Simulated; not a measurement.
# FeSnAg2S4, PBE with spin-orbit coupling: a self-consistent calculation at fixed positions

Program: an electronic-structure code (development build), plane waves with its own PAW datasets. The cell is strained, with displaced atoms. It was generated, and needn't be a real material.

## Input

Lengths are in Å, energies in eV and positions fractional. Keys for the starting density, mixing and convergence are left out.

```yaml
crystal:
  lattice:
    - [0.041508, 5.948788, -0.061525]
    - [5.634018, 0.041508, 0.09235]
    - [2.749596, 3.053885, -5.480738]
  atoms:
    - { symbol: Fe, position: [0.001807, 0.995667, 0.003207], spin: 4, spin_axis: [-0.52717, -0.39768, -0.75096] }
    - { symbol: Sn, position: [0.497857, 0.493103, 0.005927] }
    - { symbol: Ag, position: [0.24511, 0.762371, 0.497229] }
    - { symbol: Ag, position: [0.749793, 0.262953, 0.48948] }
    - { symbol: S, position: [0.375993, 0.384986, 0.7314] }
    - { symbol: S, position: [0.619925, 0.108989, 0.261063] }
    - { symbol: S, position: [0.90519, 0.88821, 0.725542] }
    - { symbol: S, position: [0.110047, 0.627171, 0.271233] }
kpoints:
  mp_grid: { grid: [4, 4, 4], shift: [0.5, 0.5, 0.0] }
magnetization:
  noncollinear: true
  spin_orbit: true
scf:
  occupations: { method: fermi_dirac, width: 0.0426 }
hamiltonian:
  pseudopotentials: { kind: paw_fr }
  xc: pbe
basis:
  ecutwfc: 420
```

## Result

- Free energy: -29302.0331 eV per cell, -3662.7541 eV per atom (its zero depends on the PAW datasets)
- Energy extrapolated to zero smearing: -29302.0294 eV per cell
- Valence electrons: 92
- k-points at the start of the run: 64
- Spin: spinor wavefunctions
- Total spin moment of the cell: about (-0.6, -3.9, 0.1) μB

Electrons near each atom are the smooth valence density's integral over a sphere (radii in Å: Fe 1.40, Sn 1.40, Ag 1.40, S 1.32). The spheres may overlap, only waves up to 11 Å⁻¹ are summed, and the values aren't ionic charges. The spin moments are the program's own, under a smooth weight round each atom that overlaps its neighbours', so an atom can show some of a neighbour's spin and they needn't add up to the total.

| Atom | Electrons | Spin moment (x, y, z), μB |
|---|---|---|
| Fe 1 | 15.08 | -0.47, -3.15, 0.10 |
| Sn 2 | 12.14 | 0.00, 0.01, 0.00 |
| Ag 3 | 18.38 | -0.01, -0.06, 0.00 |
| Ag 4 | 18.21 | -0.01, -0.05, 0.00 |
| S 5 | 5.38 | -0.01, -0.07, 0.00 |
| S 6 | 5.41 | -0.01, -0.08, 0.00 |
| S 7 | 5.42 | -0.01, -0.07, 0.00 |
| S 8 | 5.41 | -0.01, -0.07, 0.00 |

Long-wave Fourier components of the smooth valence density, as its integral over the cell times exp(-iG·r), in electrons:

| h k l | d, Å | Re | Im |
|---|---|---|---|
| 0 0 1 | 5.493 | -9.78 | -2.09 |
| 1 0 1 | 5.278 | 3.54 | 0.33 |
| 1 0 0 | 5.184 | 3.99 | -0.71 |
| 0 1 0 | 5.079 | 3.16 | 0.20 |
| 0 1 1 | 4.946 | 2.58 | -0.57 |
| 1 1 1 | 4.120 | -7.14 | 1.12 |
| 1 -1 0 | 4.059 | -6.98 | -3.99 |
| 1 -1 1 | 3.326 | 47.2 | 14.7 |
| 1 1 0 | 3.310 | 47.9 | 11.1 |
| 1 1 2 | 3.282 | 47.3 | -11.9 |
| 1 -1 -1 | 3.207 | 46.3 | -10.2 |
| 1 0 2 | 3.148 | 2.23 | 0.14 |
| 0 1 -1 | 3.117 | 3.65 | -0.19 |
| 1 0 -1 | 3.089 | 1.43 | -0.41 |

This state isn't known to be the ground state.
